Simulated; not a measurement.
# H6Yb2O6, r2SCAN: a self-consistent calculation at fixed positions

Program: an electronic-structure code (development build), plane waves with its own PAW datasets. The cell is a known structure type with other elements put in, then strained and with its atoms displaced. It was generated, and needn't be a real material.

## Input

Lengths are in Å, energies in eV and positions fractional. Keys for the starting density, mixing and convergence are left out.

```yaml
crystal:
  lattice:
    - [6.199437, 0.054649, -0.001832]
    - [-3.052391, 5.718683, -0.054005]
    - [-0.001035, -0.035828, 3.549194]
  atoms:
    - { symbol: H, position: [0.231242, 0.135971, 0.237533] }
    - { symbol: H, position: [0.094681, 0.233655, 0.746493] }
    - { symbol: H, position: [0.865856, 0.09395, 0.253997] }
    - { symbol: H, position: [0.767784, 0.859926, 0.75611] }
    - { symbol: H, position: [0.905031, 0.766032, 0.236473] }
    - { symbol: H, position: [0.135335, 0.906599, 0.74624] }
    - { symbol: Yb, position: [0.334669, 0.666412, 0.250746], spin: 1.0 }
    - { symbol: Yb, position: [0.660267, 0.325034, 0.756851], spin: 1.0 }
    - { symbol: O, position: [0.382903, 0.308074, 0.255623] }
    - { symbol: O, position: [0.083134, 0.394252, 0.75255] }
    - { symbol: O, position: [0.692164, 0.082586, 0.247061] }
    - { symbol: O, position: [0.599066, 0.684967, 0.765722] }
    - { symbol: O, position: [0.916447, 0.596888, 0.247442] }
    - { symbol: O, position: [0.318278, 0.920982, 0.75104] }
kpoints:
  mp_grid: { grid: [4, 3, 5], shift: [0.0, 0.5, 0.5] }
magnetization:
  spin_polarized: true
scf:
  occupations: { method: fermi_dirac }
hamiltonian:
  pseudopotentials: { kind: paw }
  xc: r2scan
total_charge: 2
basis:
  ecutwfc: 500
```

## Result

- Free energy: -31139.7142 eV per cell, -2224.2653 eV per atom (its zero depends on the PAW datasets)
- Energy extrapolated to zero smearing: -31139.6292 eV per cell
- Valence electrons: 88
- k-points at the start of the run: 31
- Spin: collinear
- Total spin moment of the cell: about 4.0 μB

Electrons near each atom are the smooth valence density's integral over a sphere (radii in Å: H 0.66, Yb 1.40, O 0.95). The spheres may overlap, only waves up to 11 Å⁻¹ are summed, and the values aren't ionic charges. The spin moments are the program's own, from other spheres that don't overlap.

| Atom | Electrons | Spin moment, μB |
|---|---|---|
| H 1 | 0.80 | 0.00 |
| H 2 | 0.80 | 0.00 |
| H 3 | 0.87 | 0.00 |
| H 4 | 0.71 | 0.00 |
| H 5 | 0.71 | -0.01 |
| H 6 | 0.78 | 0.00 |
| Yb 7 | 21.56 | 1.06 |
| Yb 8 | 21.54 | 1.05 |
| O 9 | 5.65 | 0.14 |
| O 10 | 5.62 | 0.19 |
| O 11 | 5.66 | 0.13 |
| O 12 | 5.62 | 0.15 |
| O 13 | 5.59 | 0.18 |
| O 14 | 5.62 | 0.14 |

Long-wave Fourier components of the smooth valence density, as its integral over the cell times exp(-iG·r), in electrons:

| h k l | d, Å | Re | Im |
|---|---|---|---|
| 0 1 0 | 5.745 | -21.0 | -0.98 |
| 1 0 0 | 5.495 | -22.5 | -0.68 |
| 1 -1 0 | 5.417 | -21.7 | 0.85 |
| 0 0 1 | 3.549 | 1.34 | -0.04 |
| 1 1 0 | 3.283 | 22.6 | 0.90 |
| 1 -2 0 | 3.233 | 23.1 | -1.06 |
| 2 -1 0 | 3.099 | 22.3 | -0.56 |
| 0 1 -1 | 3.046 | -21.4 | -0.92 |
| 1 0 -1 | 2.994 | 19.7 | 2.08 |
| 0 1 1 | 2.993 | 20.3 | 0.65 |
| 1 -1 1 | 2.981 | 20.5 | -0.75 |
| 1 0 1 | 2.968 | -20.5 | 0.09 |
| 1 -1 -1 | 2.956 | -20.7 | -0.01 |
| 0 2 0 | 2.872 | -17.1 | -1.19 |

This state isn't known to be the ground state.
